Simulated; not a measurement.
# Mg2Br4, a composed functional: a self-consistent calculation at fixed positions

Program: an electronic-structure code (development build), plane waves with its own PAW datasets. The cell is strained, with displaced atoms. It was generated, and needn't be a real material.

## Input

Lengths are in Å, energies in eV and positions fractional. Keys for the starting density, mixing and convergence are left out.

```yaml
crystal:
  lattice:
    - [5.702195, 3.400724, -0.095283]
    - [-1.928387, 3.448624, -0.072182]
    - [-0.018978, -0.147902, 6.405749]
  atoms:
    - { symbol: Mg, position: [0.025391, 0.99414, 0.991559] }
    - { symbol: Mg, position: [0.498823, 0.470581, 0.995724] }
    - { symbol: Br, position: [0.159365, 0.486403, 0.251075] }
    - { symbol: Br, position: [0.690787, 0.022065, 0.256491] }
    - { symbol: Br, position: [0.321678, 0.962086, 0.767363] }
    - { symbol: Br, position: [0.83964, 0.517625, 0.76551] }
kpoints:
  mp_grid: { grid: [2, 3, 2], shift: [0, 0, 0] }
magnetization:
  spin_polarized: false
scf:
  occupations: { method: fermi_dirac }
hamiltonian:
  pseudopotentials: { kind: paw }
  xc:
    exchange: pbe
    correlation: pbe
    exx: { coeff: 0.207, omega: 0.146 }
basis:
  ecutwfc: 420
```

## Result

The hybrid ran on the mesh above. Its free energy and density were then corrected to a 3×5×3 mesh, by adding the change that a PBE run showed between the two meshes.

- Free energy: -14996.1216 eV per cell, -2499.3536 eV per atom (its zero depends on the PAW datasets)
- Valence electrons: 48
- k-points at the start of the run: 8
- Spin: not polarised

Electrons near each atom are the smooth valence density's integral over a sphere (radii in Å: Mg 1.40, Br 1.40). The spheres may overlap, only waves up to 11 Å⁻¹ are summed, and the values aren't ionic charges.

| Atom | Electrons |
|---|---|
| Mg 1 | 8.90 |
| Mg 2 | 8.72 |
| Br 3 | 6.12 |
| Br 4 | 6.09 |
| Br 5 | 6.17 |
| Br 6 | 6.13 |

Long-wave Fourier components of the smooth valence density, as its integral over the cell times exp(-iG·r), in electrons:

| h k l | d, Å | Re | Im |
|---|---|---|---|
| 1 0 0 | 6.635 | 1.53 | -1.22 |
| 0 0 1 | 6.401 | 18.6 | 0.55 |
| 1 0 -1 | 4.672 | -0.74 | -1.49 |
| 1 0 1 | 4.544 | 0.76 | -1.71 |
| 0 1 0 | 3.948 | 0.02 | -0.64 |
| 1 1 0 | 3.434 | 8.57 | 0.53 |
| 0 1 -1 | 3.416 | 2.08 | -1.06 |
| 1 -1 0 | 3.353 | 7.39 | -2.46 |
| 2 0 0 | 3.317 | 6.70 | -1.86 |
| 0 1 1 | 3.307 | -1.88 | -0.78 |
| 0 0 2 | 3.200 | 1.75 | 2.80 |
| 1 1 -1 | 3.085 | 3.05 | -0.80 |
| 1 -1 1 | 2.991 | 23.3 | -2.99 |
| 2 0 -1 | 2.979 | 22.4 | -2.37 |

This state isn't known to be the ground state.
